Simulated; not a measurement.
# Te2Ni2Ho7, a composed functional: a self-consistent calculation at fixed positions

Program: an electronic-structure code (development build), plane waves with its own PAW datasets. The cell is a slab in vacuum. It was generated, and needn't be a real material.

## Input

Lengths are in Å, energies in eV and positions fractional. Keys for the starting density, mixing and convergence are left out.

```yaml
crystal:
  lattice:
    - [9.213967, 0.0, 0.0]
    - [3.215381, -8.801345, 0.0]
    - [0.0, 0.0, 19.85071859]
  atoms:
    - { symbol: Te, position: [0.238437, 0.791316, 0.55080538] }
    - { symbol: Ni, position: [0.264462, 0.246197, 0.51302946], spin: 2.0 }
    - { symbol: Ni, position: [0.792908, 0.795134, 0.50744852], spin: 2.0 }
    - { symbol: Te, position: [0.651821, 0.41162, 0.54439712] }
    - { symbol: Ho, position: [0.092601, 0.648485, 0.44159384], spin: 4.0 }
    - { symbol: Ho, position: [0.32775, 0.930613, 0.44379684], spin: 4.0 }
    - { symbol: Ho, position: [0.89856, 0.06443, 0.4807409], spin: 4.0 }
    - { symbol: Ho, position: [0.710984, 0.561428, 0.43507274], spin: 4.0 }
    - { symbol: Ho, position: [0.451647, 0.276107, 0.42819609], spin: 4.0 }
    - { symbol: Ho, position: [0.543638, 0.064666, 0.54990263], spin: 4.0 }
    - { symbol: Ho, position: [0.907459, 0.467183, 0.57180391], spin: 4.0 }
kpoints:
  mp_grid: { grid: [2, 2, 1], shift: [0.0, 0.0, 0.0] }
magnetization:
  spin_polarized: true
scf:
  occupations: { method: fermi_dirac }
hamiltonian:
  pseudopotentials: { kind: paw }
  xc: { exchange: { b88: 0.23, rpw86: 0.77 }, correlation: pbesol }
efield:
  axis: 3
  dipole_correction: true
basis:
  ecutwfc: 420
```

## Result

- Free energy: -105538.6634 eV per cell, -9594.4239 eV per atom (its zero depends on the PAW datasets)
- Energy extrapolated to zero smearing: -105538.2056 eV per cell
- Valence electrons: 215
- k-points at the start of the run: 4
- Spin: collinear

Electrons near each atom are the smooth valence density's integral over a sphere (radii in Å: Te 1.40, Ni 1.38, Ho 1.40). The spheres may overlap, only waves up to 11 Å⁻¹ are summed, and the values aren't ionic charges. The spin moments are the program's own, from other spheres that don't overlap.

| Atom | Electrons | Spin moment, μB |
|---|---|---|
| Te 1 | 14.18 | 0.00 |
| Ni 2 | 17.43 | 0.01 |
| Ni 3 | 17.32 | -0.02 |
| Te 4 | 14.34 | 0.00 |
| Ho 5 | 18.81 | 3.35 |
| Ho 6 | 18.90 | 3.40 |
| Ho 7 | 18.80 | 3.31 |
| Ho 8 | 18.93 | 3.33 |
| Ho 9 | 18.95 | 3.37 |
| Ho 10 | 18.92 | 3.39 |
| Ho 11 | 18.96 | 3.31 |

Long-wave Fourier components of the smooth valence density, as its integral over the cell times exp(-iG·r), in electrons:

| h k l | d, Å | Re | Im |
|---|---|---|---|
| 0 0 1 | 19.851 | -201 | -7.29 |
| 0 0 2 | 9.925 | 164 | 12.2 |
| 0 1 0 | 8.801 | -1.90 | -1.37 |
| 1 0 0 | 8.655 | -7.56 | 9.36 |
| 0 1 1 | 8.046 | 3.54 | 0.79 |
| 0 1 -1 | 8.046 | -5.09 | 1.59 |
| 1 0 1 | 7.933 | -1.31 | -4.34 |
| 1 0 -1 | 7.933 | 13.8 | -13.7 |
| 1 1 0 | 7.614 | -21.2 | 4.80 |
| 1 1 1 | 7.109 | 25.5 | -8.88 |
| 1 1 -1 | 7.109 | 14.3 | -1.95 |
| 0 0 3 | 6.617 | -112 | -13.4 |
| 0 1 2 | 6.585 | -0.36 | -0.07 |
| 0 1 -2 | 6.585 | 16.1 | -1.51 |

This state isn't known to be the ground state. An open f shell has many self-consistent states, and a run often ends in a higher one.
